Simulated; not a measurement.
# Ca2Au4, HSE06: a self-consistent calculation at fixed positions

Program: an electronic-structure code (development build), plane waves with its own PAW datasets. The cell is strained, with displaced atoms. It was generated, and needn't be a real material.

## Input

Lengths are in Å, energies in eV and positions fractional. Keys for the starting density, mixing and convergence are left out.

```yaml
crystal:
  lattice:
    - [-2.32945, 3.57381, 4.043715]
    - [4.539425, -0.06965, -0.006967]
    - [2.222174, 3.537433, -4.072982]
  atoms:
    - { symbol: Ca, position: [0.797805, 0.550101, 0.686691] }
    - { symbol: Ca, position: [0.205443, 0.458835, 0.312025] }
    - { symbol: Au, position: [0.225615, 0.168947, 0.893545] }
    - { symbol: Au, position: [0.615967, 0.173859, 0.279277] }
    - { symbol: Au, position: [0.783414, 0.856574, 0.115981] }
    - { symbol: Au, position: [0.373396, 0.828719, 0.714147] }
kpoints:
  mp_grid: { grid: [2, 3, 2], shift: [0, 0, 0] }
magnetization:
  spin_polarized: false
scf:
  occupations: { method: gaussian, width: 0.026 }
hamiltonian:
  pseudopotentials: { kind: paw }
  xc: hse06
basis:
  ecutwfc: 420
```

## Result

The hybrid ran on the mesh above. Its free energy and density were then corrected to a 4×5×4 mesh, by adding the change that a PBE run showed between the two meshes.

- Free energy: -56247.9782 eV per cell, -9374.6630 eV per atom (its zero depends on the PAW datasets)
- Valence electrons: 96
- k-points at the start of the run: 8
- Spin: not polarised

Electrons near each atom are the smooth valence density's integral over a sphere (radii in Å: Ca 1.40, Au 1.40). The spheres may overlap, only waves up to 11 Å⁻¹ are summed, and the values aren't ionic charges.

| Atom | Electrons |
|---|---|
| Ca 1 | 8.38 |
| Ca 2 | 8.39 |
| Au 3 | 17.99 |
| Au 4 | 17.99 |
| Au 5 | 17.97 |
| Au 6 | 17.98 |

Long-wave Fourier components of the smooth valence density, as its integral over the cell times exp(-iG·r), in electrons:

| h k l | d, Å | Re | Im |
|---|---|---|---|
| 0 0 1 | 5.368 | 12.1 | -0.91 |
| 1 0 0 | 5.324 | -13.0 | -1.00 |
| 1 0 -1 | 4.055 | -18.9 | -0.37 |
| 1 -1 -1 | 3.966 | 14.6 | 1.18 |
| 0 1 0 | 3.955 | 16.2 | -1.02 |
| 1 -1 0 | 3.879 | -0.92 | 0.23 |
| 0 1 1 | 3.773 | 1.23 | -3.31 |
| 1 0 1 | 3.554 | 30.1 | 0.07 |
| 0 1 -1 | 2.805 | 21.1 | -0.57 |
| 2 -1 -1 | 2.800 | -19.1 | -0.68 |
| 1 -1 -2 | 2.772 | 18.4 | -0.50 |
| 1 1 0 | 2.752 | -15.1 | 2.05 |
| 1 -1 1 | 2.685 | 27.1 | 0.49 |
| 0 0 2 | 2.684 | -22.8 | -1.07 |

This state isn't known to be the ground state.
